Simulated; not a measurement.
# Br8Pb4, PBE: a self-consistent calculation at fixed positions

Program: an electronic-structure code (development build), plane waves with its own PAW datasets. The cell is disordered. It was generated, and needn't be a real material.

## Input

Lengths are in Å, energies in eV and positions fractional. Keys for the starting density, mixing and convergence are left out.

```yaml
crystal:
  lattice:
    - [7.968016, -2.345363, 0.520577]
    - [0.490926, 6.208983, -1.95382]
    - [0.48758, 1.175992, 7.195505]
  atoms:
    - { symbol: Br, position: [0.908666, 0.634272, 0.367062] }
    - { symbol: Br, position: [0.713336, 0.144753, 0.437089] }
    - { symbol: Br, position: [0.291063, 0.831391, 0.38678] }
    - { symbol: Br, position: [0.38309, 0.266704, 0.749686] }
    - { symbol: Br, position: [0.444957, 0.238603, 0.215438] }
    - { symbol: Br, position: [0.112383, 0.004183, 0.065048] }
    - { symbol: Br, position: [0.091922, 0.460445, 0.019411] }
    - { symbol: Br, position: [0.865258, 0.769488, 0.780406] }
    - { symbol: Pb, position: [0.730989, 0.207661, 0.886414] }
    - { symbol: Pb, position: [0.110744, 0.293853, 0.46613] }
    - { symbol: Pb, position: [0.376497, 0.775502, 0.80068] }
    - { symbol: Pb, position: [0.614679, 0.720238, 0.144191] }
kpoints:
  mp_grid: { grid: [3, 3, 3], shift: [0.0, 0.5, 0.0] }
magnetization:
  spin_polarized: false
scf:
  occupations: { method: fermi_dirac }
  lower_state_search: "off"
hamiltonian:
  pseudopotentials: { kind: paw }
  xc: pbe
basis:
  ecutwfc: 420
```

## Result

- Free energy: -69894.8249 eV per cell, -5824.5687 eV per atom (its zero depends on the PAW datasets)
- Energy extrapolated to zero smearing: -69894.7212 eV per cell
- Valence electrons: 112
- k-points at the start of the run: 14
- Spin: not polarised

Electrons near each atom are the smooth valence density's integral over a sphere (radii in Å: Br 1.40, Pb 1.40). The spheres may overlap, only waves up to 11 Å⁻¹ are summed, and the values aren't ionic charges.

| Atom | Electrons |
|---|---|
| Br 1 | 5.98 |
| Br 2 | 5.98 |
| Br 3 | 5.98 |
| Br 4 | 6.02 |
| Br 5 | 6.00 |
| Br 6 | 5.99 |
| Br 7 | 5.98 |
| Br 8 | 5.95 |
| Pb 9 | 11.73 |
| Pb 10 | 11.68 |
| Pb 11 | 11.75 |
| Pb 12 | 11.75 |

Long-wave Fourier components of the smooth valence density, as the integral over the cell of the density times exp(-iG·r), in electrons:

| h k l | d, Å | Re | Im |
|---|---|---|---|
| 1 0 0 | 8.117 | -4.36 | -1.75 |
| 0 0 1 | 7.229 | 8.38 | -0.53 |
| 0 1 0 | 6.327 | 2.81 | -1.99 |
| 1 -1 0 | 5.580 | -7.11 | 9.24 |
| 1 0 1 | 5.545 | -8.49 | 5.15 |
| 1 0 -1 | 5.263 | -11.0 | 11.7 |
| 0 1 -1 | 5.080 | -0.27 | 4.65 |
| 1 -1 1 | 4.762 | -2.70 | -11.9 |
| 1 1 0 | 4.555 | -5.42 | -6.88 |
| 0 1 1 | 4.495 | 3.52 | 11.3 |
| 1 -1 -1 | 4.138 | 2.44 | 10.1 |
| 2 0 0 | 4.059 | -6.30 | -4.12 |
| 1 1 -1 | 3.960 | 14.7 | -12.6 |
| 2 -1 0 | 3.790 | 6.26 | -2.59 |

This state isn't known to be the ground state.
